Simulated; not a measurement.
# Tb4Zn4, r2SCAN: a self-consistent calculation at fixed positions

Program: an electronic-structure code (development build), plane waves with its own PAW datasets. The cell is a slab in vacuum. It was generated, and needn't be a real material.

## Input

Lengths are in Å, energies in eV and positions fractional. Keys for the starting density, mixing and convergence are left out.

```yaml
crystal:
  lattice:
    - [3.450384, 0.0, 0.0]
    - [0.248937, -3.604891, 0.0]
    - [0.0, 0.0, 22.831782]
  atoms:
    - { symbol: Tb, position: [0.023792, 0.035384, 0.121864] }
    - { symbol: Tb, position: [0.017821, 0.949561, 0.29824] }
    - { symbol: Tb, position: [0.936403, 0.039257, 0.443686] }
    - { symbol: Tb, position: [0.983637, 0.977391, 0.620889] }
    - { symbol: Zn, position: [0.388981, 0.496279, 0.048446] }
    - { symbol: Zn, position: [0.583312, 0.511604, 0.186701] }
    - { symbol: Zn, position: [0.412986, 0.558346, 0.369649] }
    - { symbol: Zn, position: [0.427018, 0.493613, 0.525143] }
kpoints:
  mp_grid: { grid: [5, 5, 1], shift: [0.5, 0.0, 0.0] }
magnetization:
  spin_polarized: false
scf:
  occupations: { method: fermi_dirac }
  lower_state_search: standard
hamiltonian:
  pseudopotentials: { kind: paw }
  xc: r2scan
basis:
  ecutwfc: 500
```

## Result

- Free energy: -53107.3559 eV per cell, -6638.4195 eV per atom (its zero depends on the PAW datasets)
- Energy extrapolated to zero smearing: -53107.0615 eV per cell
- Valence electrons: 124
- k-points at the start of the run: 13
- Spin: not polarised

Electrons near each atom are the smooth valence density's integral over a sphere (radii in Å: Tb 1.40, Zn 1.40). The spheres may overlap, only waves up to 11 Å⁻¹ are summed, and the values aren't ionic charges.

| Atom | Electrons |
|---|---|
| Tb 1 | 16.93 |
| Tb 2 | 16.86 |
| Tb 3 | 16.84 |
| Tb 4 | 16.73 |
| Zn 5 | 11.09 |
| Zn 6 | 11.27 |
| Zn 7 | 11.49 |
| Zn 8 | 11.17 |

Long-wave Fourier components of the smooth valence density, as its integral over the cell times exp(-iG·r), in electrons:

| h k l | d, Å | Re | Im |
|---|---|---|---|
| 0 0 1 | 22.832 | -27.2 | -45.9 |
| 0 0 2 | 11.416 | 12.3 | -21.1 |
| 0 0 3 | 7.611 | 0.00 | -11.0 |
| 0 0 4 | 5.708 | -22.5 | -9.28 |
| 0 0 5 | 4.566 | -2.98 | -5.31 |
| 0 0 6 | 3.805 | 4.45 | 18.8 |
| 0 1 0 | 3.605 | 14.3 | 3.25 |
| 0 1 1 | 3.561 | -10.4 | -3.56 |
| 0 1 -1 | 3.561 | -15.5 | -3.44 |
| 1 0 0 | 3.442 | 18.8 | -7.16 |
| 0 1 2 | 3.438 | -12.7 | -10.8 |
| 0 1 -2 | 3.438 | -4.09 | -2.90 |
| 1 0 1 | 3.404 | -13.2 | -5.54 |
| 1 0 -1 | 3.404 | -8.71 | -0.56 |

This state isn't known to be the ground state.
